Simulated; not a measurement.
# P8Cu4, PBE: a self-consistent calculation at fixed positions

Program: an electronic-structure code (development build), plane waves with its own PAW datasets. The cell is strained, with displaced atoms. It was generated, and needn't be a real material.

## Input

Lengths are in Å, energies in eV and positions fractional. Keys for the starting density, mixing and convergence are left out.

```yaml
crystal:
  lattice:
    - [5.822483, -0.015976, 0.011537]
    - [-0.013236, 4.723122, 0.040364]
    - [2.924526, 0.050315, 6.964185]
  atoms:
    - { symbol: P, position: [0.848229, 0.091483, 0.533264] }
    - { symbol: P, position: [0.66339, 0.596642, 0.925869] }
    - { symbol: P, position: [0.220731, 0.888283, 0.431062] }
    - { symbol: P, position: [0.312243, 0.392537, 0.090632] }
    - { symbol: Cu, position: [0.771753, 0.445227, 0.422844] }
    - { symbol: Cu, position: [0.804786, 0.929058, 0.095003] }
    - { symbol: Cu, position: [0.273306, 0.574698, 0.578703] }
    - { symbol: Cu, position: [0.192851, 0.006258, 0.904911] }
    - { symbol: P, position: [0.552971, 0.77322, 0.699677] }
    - { symbol: P, position: [0.911985, 0.283822, 0.774738] }
    - { symbol: P, position: [0.456616, 0.196225, 0.298718] }
    - { symbol: P, position: [0.027997, 0.709416, 0.19263] }
kpoints:
  mp_grid: { grid: [4, 4, 3], shift: [0.0, 0.0, 0.0] }
magnetization:
  spin_polarized: false
scf:
  occupations: { method: fermi_dirac }
  lower_state_search: "off"
hamiltonian:
  pseudopotentials: { kind: paw }
  xc: pbe
basis:
  ecutwfc: 420
```

## Result

- Free energy: -32544.2941 eV per cell, -2712.0245 eV per atom (its zero depends on the PAW datasets)
- Energy extrapolated to zero smearing: -32544.2835 eV per cell
- Valence electrons: 116
- k-points at the start of the run: 26
- Spin: not polarised

Electrons near each atom are the smooth valence density's integral over a sphere (radii in Å: P 1.39, Cu 1.40). The spheres may overlap, only waves up to 11 Å⁻¹ are summed, and the values aren't ionic charges.

| Atom | Electrons |
|---|---|
| P 1 | 5.27 |
| P 2 | 5.07 |
| P 3 | 5.48 |
| P 4 | 4.94 |
| Cu 5 | 19.08 |
| Cu 6 | 19.09 |
| Cu 7 | 19.02 |
| Cu 8 | 18.72 |
| P 9 | 4.82 |
| P 10 | 4.87 |
| P 11 | 4.99 |
| P 12 | 5.20 |

Long-wave Fourier components of the smooth valence density, as its integral over the cell times exp(-iG·r), in electrons:

| h k l | d, Å | Re | Im |
|---|---|---|---|
| 0 0 1 | 6.958 | -3.02 | -0.86 |
| 1 0 1 | 5.379 | 33.0 | -2.06 |
| 1 0 0 | 5.364 | 11.0 | 0.68 |
| 0 1 0 | 4.723 | 1.23 | 8.81 |
| 0 1 1 | 3.939 | 40.7 | 4.34 |
| 0 1 -1 | 3.877 | 44.9 | 3.37 |
| 1 0 2 | 3.635 | 5.10 | 2.33 |
| 1 0 -1 | 3.621 | -16.5 | 2.25 |
| 1 -1 0 | 3.565 | 5.67 | -2.52 |
| 1 1 1 | 3.551 | 1.87 | 11.4 |
| 1 -1 1 | 3.546 | 21.2 | -6.01 |
| 1 1 0 | 3.524 | 16.8 | -2.60 |
| 0 0 2 | 3.479 | 26.8 | -0.39 |
| 2 0 1 | 2.911 | 17.2 | -8.47 |

This state isn't known to be the ground state.
